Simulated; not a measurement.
# EuTa, PBE: a self-consistent calculation at fixed positions

Program: an electronic-structure code (development build), plane waves with its own PAW datasets. The cell is a known structure type with other elements put in, at an estimated volume. It was generated, and needn't be a real material.

## Input

Lengths are in Å, energies in eV and positions fractional. Keys for the starting density, mixing and convergence are left out.

```yaml
crystal:
  lattice:
    - [3.775069, 0.0, 0.0]
    - [0.0, 3.775069, 0.0]
    - [0.0, 0.0, 3.775069]
  atoms:
    - { symbol: Eu, position: [0.0, 0.0, 0.0] }
    - { symbol: Ta, position: [0.5, 0.5, 0.5] }
kpoints:
  mp_grid: { grid: [5, 5, 5], shift: [0.5, 0.5, 0.5] }
magnetization:
  spin_polarized: false
scf:
  occupations: { method: cold, width: 0.1275 }
  lower_state_search: "off"
hamiltonian:
  pseudopotentials: { kind: paw }
  xc: pbe
basis:
  ecutwfc: 420
```

## Result

- Free energy: -18690.2301 eV per cell, -9345.1151 eV per atom (its zero depends on the PAW datasets)
- Energy extrapolated to zero smearing: -18690.2211 eV per cell
- Valence electrons: 30
- k-points at the start of the run: 10
- Spin: not polarised

Electrons near each atom are the smooth valence density's integral over a sphere (radii in Å: Eu 1.40, Ta 1.40). The spheres may overlap, only waves up to 11 Å⁻¹ are summed, and the values aren't ionic charges.

| Atom | Electrons |
|---|---|
| Eu 1 | 14.83 |
| Ta 2 | 10.89 |

Long-wave Fourier components of the smooth valence density, as its integral over the cell times exp(-iG·r), in electrons:

| h k l | d, Å | Re | Im |
|---|---|---|---|
| 0 0 1 | 3.775 | 3.30 | 0.00 |
| 0 1 0 | 3.775 | 3.30 | 0.00 |
| 1 0 0 | 3.775 | 3.30 | 0.00 |
| 0 1 1 | 2.669 | 14.1 | 0.00 |
| 0 1 -1 | 2.669 | 14.1 | 0.00 |
| 1 0 1 | 2.669 | 14.1 | 0.00 |
| 1 0 -1 | 2.669 | 14.1 | 0.00 |
| 1 1 0 | 2.669 | 14.1 | 0.00 |
| 1 -1 0 | 2.669 | 14.1 | 0.00 |
| 1 1 1 | 2.179 | 2.67 | 0.00 |
| 1 1 -1 | 2.179 | 2.67 | 0.00 |
| 1 -1 1 | 2.179 | 2.67 | 0.00 |
| 1 -1 -1 | 2.179 | 2.67 | 0.00 |
| 0 0 2 | 1.887 | 8.41 | 0.00 |

This state isn't known to be the ground state.
